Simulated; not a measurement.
# Sb2Cd2Nb2S4, r2SCAN: a self-consistent calculation at fixed positions

Program: an electronic-structure code (development build), plane waves with its own PAW datasets. The cell is a known structure type with other elements put in, then strained and with its atoms displaced. It was generated, and needn't be a real material.

## Input

Lengths are in Å, energies in eV and positions fractional. Keys for the starting density, mixing and convergence are left out.

```yaml
crystal:
  lattice:
    - [-0.063437, 3.747771, 0.100605]
    - [6.338995, -1.97828, -0.037744]
    - [0.163719, -0.250226, -8.988818]
  atoms:
    - { symbol: Sb, position: [0.263459, 0.57112, 0.317017] }
    - { symbol: Sb, position: [0.67871, 0.434129, 0.692579] }
    - { symbol: Cd, position: [0.018466, 0.010537, 0.992363] }
    - { symbol: Cd, position: [0.018162, 0.996429, 0.493394] }
    - { symbol: Nb, position: [0.334258, 0.731171, 0.928844] }
    - { symbol: Nb, position: [0.647116, 0.280545, 0.066575] }
    - { symbol: S, position: [0.362827, 0.695898, 0.549739] }
    - { symbol: S, position: [0.629433, 0.287824, 0.449234] }
    - { symbol: S, position: [0.949912, 0.841129, 0.267134] }
    - { symbol: S, position: [0.020485, 0.156261, 0.748355] }
kpoints:
  mp_grid: { grid: [5, 3, 2], shift: [0.0, 0.5, 0.0] }
magnetization:
  spin_polarized: false
scf:
  occupations: { method: fermi_dirac, width: 0.0651 }
  lower_state_search: "off"
hamiltonian:
  pseudopotentials: { kind: paw }
  xc: r2scan
basis:
  ecutwfc: 500
```

## Result

- Free energy: -42276.9122 eV per cell, -4227.6912 eV per atom (its zero depends on the PAW datasets)
- Energy extrapolated to zero smearing: -42276.8489 eV per cell
- Valence electrons: 120
- k-points at the start of the run: 16
- Spin: not polarised

Electrons near each atom are the smooth valence density's integral over a sphere (radii in Å: Sb 1.40, Cd 1.40, Nb 1.40, S 1.32). The spheres may overlap, only waves up to 11 Å⁻¹ are summed, and the values aren't ionic charges.

| Atom | Electrons |
|---|---|
| Sb 1 | 13.22 |
| Sb 2 | 13.11 |
| Cd 3 | 19.38 |
| Cd 4 | 18.94 |
| Nb 5 | 11.04 |
| Nb 6 | 11.05 |
| S 7 | 5.59 |
| S 8 | 5.48 |
| S 9 | 5.52 |
| S 10 | 5.44 |

Long-wave Fourier components of the smooth valence density, as its integral over the cell times exp(-iG·r), in electrons:

| h k l | d, Å | Re | Im |
|---|---|---|---|
| 0 0 1 | 8.979 | 0.13 | 0.75 |
| 0 1 0 | 6.304 | 11.8 | -0.38 |
| 0 1 1 | 5.196 | 13.6 | -2.30 |
| 0 1 -1 | 5.124 | 1.83 | -2.08 |
| 0 0 2 | 4.490 | 27.6 | 5.13 |
| 0 1 2 | 3.683 | 21.3 | 2.11 |
| 0 1 -2 | 3.631 | 50.9 | -3.75 |
| 1 -1 0 | 3.620 | 16.3 | -4.09 |
| 1 0 0 | 3.556 | 17.8 | -4.37 |
| 1 -1 -1 | 3.425 | -12.9 | -2.66 |
| 1 0 -1 | 3.361 | 6.86 | 3.14 |
| 1 -1 1 | 3.293 | 1.36 | 2.64 |
| 1 0 1 | 3.254 | -10.8 | -2.19 |
| 0 2 0 | 3.152 | 19.3 | -1.13 |

This state isn't known to be the ground state.
